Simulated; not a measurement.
# Br4S16As4, r2SCAN: a self-consistent calculation at fixed positions

Program: an electronic-structure code (development build), plane waves with its own PAW datasets. The cell is disordered. It was generated, and needn't be a real material.

## Input

Lengths are in Å, energies in eV and positions fractional. Keys for the starting density, mixing and convergence are left out.

```yaml
crystal:
  lattice:
    - [7.121744, -1.078735, 0.227392]
    - [0.004131, 8.677703, -0.215878]
    - [-0.531772, 0.602908, 9.958955]
  atoms:
    - { symbol: Br, position: [0.53202, 0.305234, 0.302023] }
    - { symbol: Br, position: [0.344263, 0.47444, 0.742751] }
    - { symbol: S, position: [0.180699, 0.590138, 0.973418] }
    - { symbol: S, position: [0.939142, 0.373386, 0.808667] }
    - { symbol: S, position: [0.734785, 0.710411, 0.005904] }
    - { symbol: S, position: [0.550358, 0.687825, 0.507161] }
    - { symbol: S, position: [0.487028, 0.061912, 0.088838] }
    - { symbol: S, position: [0.218659, 0.226097, 0.949892] }
    - { symbol: S, position: [0.219085, 0.791061, 0.735788] }
    - { symbol: S, position: [0.778898, 0.620471, 0.286816] }
    - { symbol: S, position: [0.792041, 0.390513, 0.073404] }
    - { symbol: S, position: [0.173741, 0.387312, 0.191625] }
    - { symbol: S, position: [0.448396, 0.099819, 0.760372] }
    - { symbol: S, position: [0.818563, 0.667012, 0.729169] }
    - { symbol: Br, position: [0.396048, 0.739762, 0.221741] }
    - { symbol: Br, position: [0.083472, 0.041972, 0.248441] }
    - { symbol: As, position: [0.941222, 0.285917, 0.419123] }
    - { symbol: As, position: [0.340935, 0.975591, 0.489409] }
    - { symbol: As, position: [0.648563, 0.368949, 0.595378] }
    - { symbol: As, position: [0.803779, 0.046237, 0.905223] }
    - { symbol: S, position: [0.933842, 0.845729, 0.489717] }
    - { symbol: S, position: [0.131464, 0.896857, 0.993814] }
    - { symbol: S, position: [0.148003, 0.593547, 0.502458] }
    - { symbol: S, position: [0.683034, 0.001276, 0.331617] }
kpoints:
  mp_grid: { grid: [3, 2, 2], shift: [0.0, 0.0, 0.0] }
magnetization:
  spin_polarized: false
scf:
  occupations: { method: gaussian, width: 0.2057 }
  lower_state_search: "off"
hamiltonian:
  pseudopotentials: { kind: paw }
  xc: r2scan
basis:
  ecutwfc: 500
```

## Result

- Free energy: -45094.6082 eV per cell, -1878.9420 eV per atom (its zero depends on the PAW datasets)
- Energy extrapolated to zero smearing: -45094.3760 eV per cell
- Valence electrons: 184
- k-points at the start of the run: 8
- Spin: not polarised

Electrons near each atom are the smooth valence density's integral over a sphere (radii in Å: Br 1.40, S 1.32, As 1.40). The spheres may overlap, only waves up to 11 Å⁻¹ are summed, and the values aren't ionic charges.

| Atom | Electrons |
|---|---|
| Br 1 | 5.89 |
| Br 2 | 5.89 |
| S 3 | 4.82 |
| S 4 | 4.86 |
| S 5 | 4.79 |
| S 6 | 4.82 |
| S 7 | 4.81 |
| S 8 | 4.82 |
| S 9 | 4.82 |
| S 10 | 4.78 |
| S 11 | 4.78 |
| S 12 | 4.79 |
| S 13 | 4.87 |
| S 14 | 4.79 |
| Br 15 | 5.87 |
| Br 16 | 5.92 |
| As 17 | 13.42 |
| As 18 | 13.34 |
| As 19 | 13.40 |
| As 20 | 13.33 |
| S 21 | 4.83 |
| S 22 | 4.81 |
| S 23 | 4.84 |
| S 24 | 4.87 |

Long-wave Fourier components of the smooth valence density, as its integral over the cell times exp(-iG·r), in electrons:

| h k l | d, Å | Re | Im |
|---|---|---|---|
| 0 0 1 | 9.982 | -13.8 | -0.78 |
| 0 1 0 | 8.578 | 5.13 | -12.0 |
| 1 0 0 | 7.123 | 2.41 | 7.81 |
| 0 1 1 | 6.609 | 5.37 | -2.80 |
| 0 1 -1 | 6.407 | 9.95 | 8.07 |
| 1 -1 0 | 5.932 | -17.6 | -4.83 |
| 1 0 -1 | 5.868 | 12.7 | 2.48 |
| 1 0 1 | 5.730 | 7.22 | -2.21 |
| 1 -1 -1 | 5.197 | 4.29 | 17.3 |
| 1 1 0 | 5.118 | 8.21 | -11.8 |
| 1 -1 1 | 5.006 | 18.7 | 13.9 |
| 0 0 2 | 4.991 | 17.8 | 14.0 |
| 1 1 1 | 4.555 | -21.2 | 27.7 |
| 1 1 -1 | 4.553 | 7.22 | 14.1 |

This state isn't known to be the ground state.
